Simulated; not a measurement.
# CNH5, PBEsol: a self-consistent calculation at fixed positions

Program: an electronic-structure code (development build), plane waves with its own PAW datasets. The system is an isolated atom, molecule or cluster in a periodic box.

## Input

Lengths are in Å, energies in eV and positions fractional. Keys for the starting density, mixing and convergence are left out.

```yaml
crystal:
  lattice:
    - [11.927102, 0.0, 0.0]
    - [0.0, 11.571929, 0.0]
    - [0.0, 0.0, 11.908531]
  atoms:
    - { symbol: C, position: [0.473171919, 0.505930132, 0.483677487] }
    - { symbol: "N", position: [0.534041665, 0.512460902, 0.589731229] }
    - { symbol: H, position: [0.525812244, 0.51230661, 0.409769445] }
    - { symbol: H, position: [0.409131416, 0.578311271, 0.482290227] }
    - { symbol: H, position: [0.429649478, 0.421688729, 0.472645769] }
    - { symbol: H, position: [0.590868584, 0.566860072, 0.58213976] }
    - { symbol: H, position: [0.580244367, 0.429713739, 0.590230555] }
kpoints:
  mp_grid: { grid: [1, 1, 1], shift: [0.0, 0.0, 0.0] }
magnetization:
  spin_polarized: false
scf:
  occupations: { method: gaussian, width: 0.0585 }
  lower_state_search: "off"
hamiltonian:
  pseudopotentials: { kind: paw }
  xc: pbesol
basis:
  ecutwfc: 420
```

## Result

- Free energy: -704.1230 eV per cell, -100.5890 eV per atom (its zero depends on the PAW datasets)
- Energy extrapolated to zero smearing: -704.1230 eV per cell
- Valence electrons: 14
- k-points at the start of the run: 1
- Spin: not polarised

Electrons near each atom are the smooth valence density's integral over a sphere (radii in Å: C 1.06, N 1.02, H 0.66). The spheres may overlap, only waves up to 11 Å⁻¹ are summed, and the values aren't ionic charges.

| Atom | Electrons |
|---|---|
| C 1 | 4.65 |
| N 2 | 5.47 |
| H 3 | 0.89 |
| H 4 | 0.83 |
| H 5 | 0.85 |
| H 6 | 1.15 |
| H 7 | 0.83 |

Long-wave Fourier components of the smooth valence density, as its integral over the cell times exp(-iG·r), in electrons:

| h k l | d, Å | Re | Im |
|---|---|---|---|
| 1 0 0 | 11.927 | -12.9 | 0.50 |
| 0 0 1 | 11.909 | -12.3 | 2.50 |
| 0 1 0 | 11.572 | -13.2 | 0.61 |
| 1 0 1 | 8.427 | 10.3 | -2.51 |
| 1 0 -1 | 8.427 | 12.4 | 2.10 |
| 1 1 0 | 8.305 | 12.2 | -1.07 |
| 1 -1 0 | 8.305 | 12.2 | 0.03 |
| 0 1 1 | 8.299 | 11.4 | -2.91 |
| 0 1 -1 | 8.299 | 11.7 | 1.86 |
| 1 1 1 | 6.812 | -9.52 | 2.88 |
| 1 1 -1 | 6.812 | -11.8 | -1.45 |
| 1 -1 1 | 6.812 | -9.86 | 2.00 |
| 1 -1 -1 | 6.812 | -11.6 | -2.46 |
| 2 0 0 | 5.964 | 10.2 | -0.92 |

This state isn't known to be the ground state.
